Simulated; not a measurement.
# Ir4Th2, PBE: a self-consistent calculation at fixed positions

Program: an electronic-structure code (development build), plane waves with its own PAW datasets. The cell matches entry 1538761 of the Crystallography Open Database, at 1.003 times its volume per atom.

## Input

Lengths are in Å, energies in eV and positions fractional. Keys for the starting density, mixing and convergence are left out.

```yaml
crystal:
  lattice:
    - [0.0, 3.82430778, 3.82430778]
    - [3.82430778, 0.0, 3.82430778]
    - [3.82430778, 3.82430778, 0.0]
  atoms:
    - { symbol: Ir, position: [0.625, 0.625, 0.625] }
    - { symbol: Ir, position: [0.125, 0.625, 0.625] }
    - { symbol: Ir, position: [0.625, 0.625, 0.125] }
    - { symbol: Ir, position: [0.625, 0.125, 0.625] }
    - { symbol: Th, position: [0.0, 0.0, 0.0] }
    - { symbol: Th, position: [0.25, 0.25, 0.25] }
kpoints:
  mp_grid: { grid: [4, 4, 4], shift: [0.0, 0.0, 0.0] }
magnetization:
  spin_polarized: false
scf:
  occupations: { method: cold, width: 0.0119 }
  lower_state_search: "off"
hamiltonian:
  pseudopotentials: { kind: paw }
  xc: pbe
basis:
  ecutwfc: 420
```

## Result

- Free energy: -74213.3408 eV per cell, -12368.8901 eV per atom (its zero depends on the PAW datasets)
- Energy extrapolated to zero smearing: -74213.3405 eV per cell
- Valence electrons: 92
- k-points at the start of the run: 8
- Spin: not polarised

Electrons near each atom are the smooth valence density's integral over a sphere (radii in Å: Ir 1.40, Th 1.40). The spheres may overlap, only waves up to 11 Å⁻¹ are summed, and the values aren't ionic charges.

| Atom | Electrons |
|---|---|
| Ir 1 | 16.16 |
| Ir 2 | 16.16 |
| Ir 3 | 16.16 |
| Ir 4 | 16.16 |
| Th 5 | 8.72 |
| Th 6 | 8.72 |

Long-wave Fourier components of the smooth valence density, as its integral over the cell times exp(-iG·r), in electrons:

| h k l | d, Å | Re | Im |
|---|---|---|---|
| 0 1 0 | 4.416 | -11.7 | 11.7 |
| 1 0 0 | 4.416 | -11.7 | 11.7 |
| 1 1 1 | 4.416 | -11.7 | -11.7 |
| 0 0 1 | 4.416 | -11.7 | 11.7 |
| 1 -1 0 | 2.704 | 5.86 | 0.00 |
| 1 2 1 | 2.704 | 5.86 | 0.00 |
| 2 1 1 | 2.704 | 5.86 | 0.00 |
| 0 1 -1 | 2.704 | 5.86 | 0.00 |
| 1 0 -1 | 2.704 | 5.86 | 0.00 |
| 1 1 2 | 2.704 | 5.86 | 0.00 |
| 1 2 0 | 2.306 | 12.1 | 12.1 |
| 1 -1 1 | 2.306 | 12.1 | -12.1 |
| 1 -1 -1 | 2.306 | 12.1 | 12.1 |
| 2 1 0 | 2.306 | 12.1 | 12.1 |

This state isn't known to be the ground state.
